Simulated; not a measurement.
# N2Br2H8, a composed functional: a self-consistent calculation at fixed positions

Program: an electronic-structure code (development build), plane waves with its own PAW datasets. The cell is a known structure type with other elements put in, at an estimated volume, with no exact symmetry. It was generated, and needn't be a real material.

## Input

Lengths are in Å, energies in eV and positions fractional. Keys for the starting density, mixing and convergence are left out.

```yaml
crystal:
  lattice:
    - [5.97561106, 6.278e-05, 0.00012455]
    - [6.278e-05, 5.97598571, -0.00063893]
    - [8.911e-05, -0.00045363, 4.24298304]
  atoms:
    - { symbol: "N", position: [0.993962, 0.983928, 0.999556] }
    - { symbol: "N", position: [0.500919, 0.499627, 0.965323] }
    - { symbol: Br, position: [0.017129, 0.504814, 0.478035] }
    - { symbol: Br, position: [0.503113, 0.008159, 0.535495] }
    - { symbol: H, position: [0.000523, 0.152252, 0.177295] }
    - { symbol: H, position: [0.340904, 0.513317, 0.118972] }
    - { symbol: H, position: [0.019924, 0.84401, 0.174555] }
    - { symbol: H, position: [0.656976, 0.503888, 0.149663] }
    - { symbol: H, position: [0.493221, 0.360953, 0.853107] }
    - { symbol: H, position: [0.847934, 0.992373, 0.877018] }
    - { symbol: H, position: [0.48917, 0.629301, 0.890473] }
    - { symbol: H, position: [0.154708, 0.992259, 0.842884] }
kpoints:
  mp_grid: { grid: [3, 3, 4], shift: [0.5, 0.5, 0.0] }
magnetization:
  spin_polarized: false
scf:
  occupations: { method: fermi_dirac }
  lower_state_search: "off"
hamiltonian:
  pseudopotentials: { kind: paw }
  xc: { exchange: r2scan, correlation: pbe }
basis:
  ecutwfc: 500
```

## Result

- Free energy: -6486.4250 eV per cell, -540.5354 eV per atom (its zero depends on the PAW datasets)
- Energy extrapolated to zero smearing: -6486.4250 eV per cell
- Valence electrons: 32
- k-points at the start of the run: 19
- Spin: not polarised

Electrons near each atom are the smooth valence density's integral over a sphere (radii in Å: N 1.02, Br 1.40, H 0.66). The spheres may overlap, only waves up to 11 Å⁻¹ are summed, and the values aren't ionic charges.

| Atom | Electrons |
|---|---|
| N 1 | 5.31 |
| N 2 | 5.67 |
| Br 3 | 6.09 |
| Br 4 | 6.12 |
| H 5 | 0.61 |
| H 6 | 0.72 |
| H 7 | 0.76 |
| H 8 | 0.64 |
| H 9 | 1.06 |
| H 10 | 0.94 |
| H 11 | 1.36 |
| H 12 | 0.70 |

Long-wave Fourier components of the smooth valence density, as its integral over the cell times exp(-iG·r), in electrons:

| h k l | d, Å | Re | Im |
|---|---|---|---|
| 0 1 0 | 5.976 | -0.14 | 0.46 |
| 1 0 0 | 5.976 | -0.04 | -0.52 |
| 0 0 1 | 4.243 | 2.34 | 1.10 |
| 1 1 0 | 4.226 | 2.28 | 1.56 |
| 1 -1 0 | 4.226 | 2.09 | -0.10 |
| 0 1 -1 | 3.460 | -0.32 | -0.51 |
| 1 0 1 | 3.460 | -0.20 | -2.62 |
| 1 0 -1 | 3.459 | -0.23 | 3.43 |
| 0 1 1 | 3.459 | -0.06 | 1.69 |
| 1 -1 1 | 2.994 | 14.1 | 0.40 |
| 1 1 -1 | 2.994 | 14.1 | -0.51 |
| 1 1 1 | 2.994 | 13.9 | 0.43 |
| 1 -1 -1 | 2.994 | 13.8 | -0.75 |
| 0 2 0 | 2.988 | 14.1 | 0.19 |

This state isn't known to be the ground state.
